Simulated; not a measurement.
# YS2Na, r2SCAN: a self-consistent calculation at fixed positions

Program: an electronic-structure code (development build), plane waves with its own PAW datasets. The cell is a known structure type with other elements put in, then strained and with its atoms displaced. It was generated, and needn't be a real material.

## Input

Lengths are in Å, energies in eV and positions fractional. Keys for the starting density, mixing and convergence are left out.

```yaml
crystal:
  lattice:
    - [1.983947, 3.413359, 0.001559]
    - [-2.011908, 3.429502, 0.031801]
    - [-0.041782, -2.248405, 6.780653]
  atoms:
    - { symbol: "Y", position: [0.02058, 0.936696, 0.990914] }
    - { symbol: S, position: [0.323151, 0.250043, 0.809786] }
    - { symbol: S, position: [0.82976, 0.764261, 0.264659] }
    - { symbol: Na, position: [0.521581, 0.520521, 0.60049] }
kpoints:
  mp_grid: { grid: [5, 5, 3], shift: [0.0, 0.5, 0.0] }
magnetization:
  spin_polarized: false
scf:
  occupations: { method: gaussian, width: 0.0187 }
  lower_state_search: "off"
hamiltonian:
  pseudopotentials: { kind: paw }
  xc: r2scan
basis:
  ecutwfc: 500
```

## Result

- Free energy: -7167.2032 eV per cell, -1791.8008 eV per atom (its zero depends on the PAW datasets)
- Energy extrapolated to zero smearing: -7167.2032 eV per cell
- Valence electrons: 32
- k-points at the start of the run: 38
- Spin: not polarised

Electrons near each atom are the smooth valence density's integral over a sphere (radii in Å: Y 1.40, S 1.32, Na 1.40). The spheres may overlap, only waves up to 11 Å⁻¹ are summed, and the values aren't ionic charges.

| Atom | Electrons |
|---|---|
| Y 1 | 8.92 |
| S 2 | 5.60 |
| S 3 | 5.28 |
| Na 4 | 8.33 |

Long-wave Fourier components of the smooth valence density, as the integral over the cell of the density times exp(-iG·r), in electrons:

| h k l | d, Å | Re | Im |
|---|---|---|---|
| 0 0 1 | 6.791 | 3.84 | 4.86 |
| 0 1 0 | 3.424 | -1.14 | 3.16 |
| 0 0 2 | 3.396 | 2.40 | -3.12 |
| 1 0 0 | 3.386 | -0.95 | 0.07 |
| 1 1 -1 | 3.369 | -2.01 | -0.79 |
| 1 0 -1 | 3.266 | 5.74 | 3.75 |
| 0 1 -1 | 3.260 | 5.43 | 4.11 |
| 1 1 0 | 3.253 | 6.80 | 2.86 |
| 0 1 1 | 2.888 | 14.1 | -3.68 |
| 1 0 1 | 2.839 | 13.2 | -8.02 |
| 1 1 -2 | 2.828 | 12.8 | 5.90 |
| 1 0 -2 | 2.638 | 0.36 | -6.68 |
| 1 1 1 | 2.632 | 0.02 | 6.63 |
| 0 1 -2 | 2.615 | 0.33 | -4.93 |

This state isn't known to be the ground state.
